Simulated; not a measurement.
# Sb4Mo4Ru4, a composed functional: a self-consistent calculation at fixed positions

Program: an electronic-structure code (development build), plane waves with its own PAW datasets. The cell is a known structure type with other elements put in, at an estimated volume. It was generated, and needn't be a real material.

## Input

Lengths are in Å, energies in eV and positions fractional. Keys for the starting density, mixing and convergence are left out.

```yaml
crystal:
  lattice:
    - [6.42645, 0.0, 0.0]
    - [0.0, 4.103015, 0.0]
    - [0.0, 0.0, 7.393895]
  atoms:
    - { symbol: Sb, position: [0.7567, 0.25, 0.3823] }
    - { symbol: Sb, position: [0.7433, 0.75, 0.8823] }
    - { symbol: Sb, position: [0.2567, 0.25, 0.1177] }
    - { symbol: Sb, position: [0.2433, 0.75, 0.6177] }
    - { symbol: Mo, position: [0.0262, 0.25, 0.8295] }
    - { symbol: Mo, position: [0.4738, 0.75, 0.3295] }
    - { symbol: Mo, position: [0.5262, 0.25, 0.6705] }
    - { symbol: Mo, position: [0.9738, 0.75, 0.1705] }
    - { symbol: Ru, position: [0.1418, 0.25, 0.4325] }
    - { symbol: Ru, position: [0.3582, 0.75, 0.9325] }
    - { symbol: Ru, position: [0.6418, 0.25, 0.0675] }
    - { symbol: Ru, position: [0.8582, 0.75, 0.5675] }
kpoints:
  mp_grid: { grid: [3, 5, 3], shift: [0.0, 0.5, 0.5] }
magnetization:
  spin_polarized: false
scf:
  occupations: { method: fermi_dirac }
  lower_state_search: "off"
hamiltonian:
  pseudopotentials: { kind: paw }
  xc: { exchange: pbe, correlation: pbe }
basis:
  ecutwfc: 420
```

## Result

- Free energy: -69272.9403 eV per cell, -5772.7450 eV per atom (its zero depends on the PAW datasets)
- Energy extrapolated to zero smearing: -69272.7587 eV per cell
- Valence electrons: 180
- k-points at the start of the run: 12
- Spin: not polarised

Electrons near each atom are the smooth valence density's integral over a sphere (radii in Å: Sb 1.40, Mo 1.40, Ru 1.40). The spheres may overlap, only waves up to 11 Å⁻¹ are summed, and the values aren't ionic charges.

| Atom | Electrons |
|---|---|
| Sb 1 | 13.81 |
| Sb 2 | 13.81 |
| Sb 3 | 13.81 |
| Sb 4 | 13.81 |
| Mo 5 | 12.61 |
| Mo 6 | 12.61 |
| Mo 7 | 12.61 |
| Mo 8 | 12.61 |
| Ru 9 | 15.56 |
| Ru 10 | 15.56 |
| Ru 11 | 15.56 |
| Ru 12 | 15.56 |

Long-wave Fourier components of the smooth valence density, as its integral over the cell times exp(-iG·r), in electrons:

| h k l | d, Å | Re | Im |
|---|---|---|---|
| 1 0 1 | 4.850 | -10.7 | 0.00 |
| 1 0 -1 | 4.850 | -10.7 | 0.00 |
| 0 0 2 | 3.697 | 13.9 | 0.00 |
| 0 1 1 | 3.588 | -13.9 | 0.00 |
| 0 1 -1 | 3.588 | 13.9 | 0.00 |
| 2 0 0 | 3.213 | -14.7 | 0.00 |
| 1 0 2 | 3.204 | -8.55 | 0.00 |
| 1 0 -2 | 3.204 | 8.55 | 0.00 |
| 1 1 1 | 3.133 | -1.16 | 0.00 |
| 1 1 -1 | 3.133 | -1.16 | 0.00 |
| 1 -1 1 | 3.133 | 1.16 | 0.00 |
| 1 -1 -1 | 3.133 | 1.16 | 0.00 |
| 2 0 1 | 2.947 | -4.87 | 0.00 |
| 2 0 -1 | 2.947 | 4.87 | 0.00 |

This state isn't known to be the ground state.
